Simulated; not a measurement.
# DyPd3, r2SCAN: a self-consistent calculation at fixed positions

Program: an electronic-structure code (development build), plane waves with its own PAW datasets. The cell matches entry 1527347 of the Crystallography Open Database, at 0.964 times its volume per atom.

## Input

Lengths are in Å, energies in eV and positions fractional. Keys for the starting density, mixing and convergence are left out.

```yaml
crystal:
  lattice:
    - [4.01600441, 0.0, 0.0]
    - [0.0, 4.01600441, 0.0]
    - [0.0, 0.0, 4.01600441]
  atoms:
    - { symbol: Dy, position: [0.0, 0.0, 0.0] }
    - { symbol: Pd, position: [0.0, 0.5, 0.5] }
    - { symbol: Pd, position: [0.5, 0.0, 0.5] }
    - { symbol: Pd, position: [0.5, 0.5, 0.0] }
kpoints:
  mp_grid: { grid: [5, 5, 5], shift: [0.0, 0.0, 0.0] }
magnetization:
  spin_polarized: false
scf:
  occupations: { method: fermi_dirac }
  lower_state_search: standard
hamiltonian:
  pseudopotentials: { kind: paw }
  xc: r2scan
basis:
  ecutwfc: 500
```

## Result

- Free energy: -31573.8099 eV per cell, -7893.4525 eV per atom (its zero depends on the PAW datasets)
- Energy extrapolated to zero smearing: -31573.6563 eV per cell
- Valence electrons: 74
- k-points at the start of the run: 63 (the crystal's symmetry wasn't imposed)
- Spin: not polarised

Electrons near each atom are the smooth valence density's integral over a sphere (radii in Å: Dy 1.40, Pd 1.40). The spheres may overlap, only waves up to 11 Å⁻¹ are summed, and the values aren't ionic charges.

| Atom | Electrons |
|---|---|
| Dy 1 | 18.08 |
| Pd 2 | 17.47 |
| Pd 3 | 17.47 |
| Pd 4 | 17.47 |

Long-wave Fourier components of the smooth valence density, as its integral over the cell times exp(-iG·r), in electrons:

| h k l | d, Å | Re | Im |
|---|---|---|---|
| 0 0 1 | 4.016 | 0.96 | 0.00 |
| 0 1 0 | 4.016 | 0.96 | 0.00 |
| 1 0 0 | 4.016 | 0.96 | 0.00 |
| 0 1 1 | 2.840 | 0.93 | 0.00 |
| 0 1 -1 | 2.840 | 0.93 | 0.00 |
| 1 0 1 | 2.840 | 0.93 | 0.00 |
| 1 0 -1 | 2.840 | 0.93 | 0.00 |
| 1 1 0 | 2.840 | 0.93 | 0.00 |
| 1 -1 0 | 2.840 | 0.93 | 0.00 |
| 1 1 1 | 2.319 | 37.2 | 0.00 |
| 1 1 -1 | 2.319 | 37.2 | 0.00 |
| 1 -1 1 | 2.319 | 37.2 | 0.00 |
| 1 -1 -1 | 2.319 | 37.2 | 0.00 |
| 0 0 2 | 2.008 | 30.9 | 0.00 |

This state isn't known to be the ground state.
